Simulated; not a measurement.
# GeSr3O, PBE: a self-consistent calculation at fixed positions

Program: an electronic-structure code (development build), plane waves with its own PAW datasets. The cell is a known structure type with other elements put in, then strained and with its atoms displaced. It was generated, and needn't be a real material.

## Input

Lengths are in Å, energies in eV and positions fractional. Keys for the starting density, mixing and convergence are left out.

```yaml
crystal:
  lattice:
    - [4.882526, -0.117074, 0.108605]
    - [-0.117074, 4.887522, -0.025834]
    - [0.108605, -0.025834, 4.863482]
  atoms:
    - { symbol: Ge, position: [0.518902, 0.540143, 0.514514] }
    - { symbol: Sr, position: [0.532684, 0.971536, 0.051305] }
    - { symbol: Sr, position: [0.005616, 0.44645, 0.047902] }
    - { symbol: Sr, position: [0.007375, 0.985348, 0.512197] }
    - { symbol: O, position: [0.978568, 0.996513, 0.015328] }
kpoints:
  mp_grid: { grid: [4, 4, 4], shift: [0.0, 0.5, 0.5] }
magnetization:
  spin_polarized: false
scf:
  occupations: { method: methfessel_paxton, width: 0.2959 }
  lower_state_search: "off"
hamiltonian:
  pseudopotentials: { kind: paw }
  xc: pbe
basis:
  ecutwfc: 420
```

## Result

- Free energy: -15498.5285 eV per cell, -3099.7057 eV per atom (its zero depends on the PAW datasets)
- Energy extrapolated to zero smearing: -15498.5320 eV per cell
- Valence electrons: 50
- k-points at the start of the run: 32
- Spin: not polarised

Electrons near each atom are the smooth valence density's integral over a sphere (radii in Å: Ge 1.40, Sr 1.40, O 0.95). The spheres may overlap, only waves up to 11 Å⁻¹ are summed, and the values aren't ionic charges.

| Atom | Electrons |
|---|---|
| Ge 1 | 12.89 |
| Sr 2 | 8.27 |
| Sr 3 | 8.23 |
| Sr 4 | 8.19 |
| O 5 | 5.76 |

Long-wave Fourier components of the smooth valence density, as its integral over the cell times exp(-iG·r), in electrons:

| h k l | d, Å | Re | Im |
|---|---|---|---|
| 0 1 0 | 4.883 | 1.05 | 2.72 |
| 1 0 0 | 4.875 | 0.55 | 3.07 |
| 0 0 1 | 4.860 | -0.22 | -3.21 |
| 1 -1 0 | 3.535 | 10.7 | 5.32 |
| 1 0 1 | 3.520 | 10.4 | -0.37 |
| 0 1 -1 | 3.460 | 10.4 | -2.67 |
| 0 1 1 | 3.429 | 9.37 | -4.94 |
| 1 1 0 | 3.371 | 9.42 | -4.18 |
| 1 0 -1 | 3.368 | 9.68 | 1.44 |
| 1 -1 1 | 2.913 | -16.2 | 6.30 |
| 1 -1 -1 | 2.808 | -17.5 | -0.29 |
| 1 1 1 | 2.802 | -16.4 | 5.97 |
| 1 1 -1 | 2.739 | -16.0 | -0.43 |
| 0 2 0 | 2.442 | 20.7 | 0.10 |

This state isn't known to be the ground state.
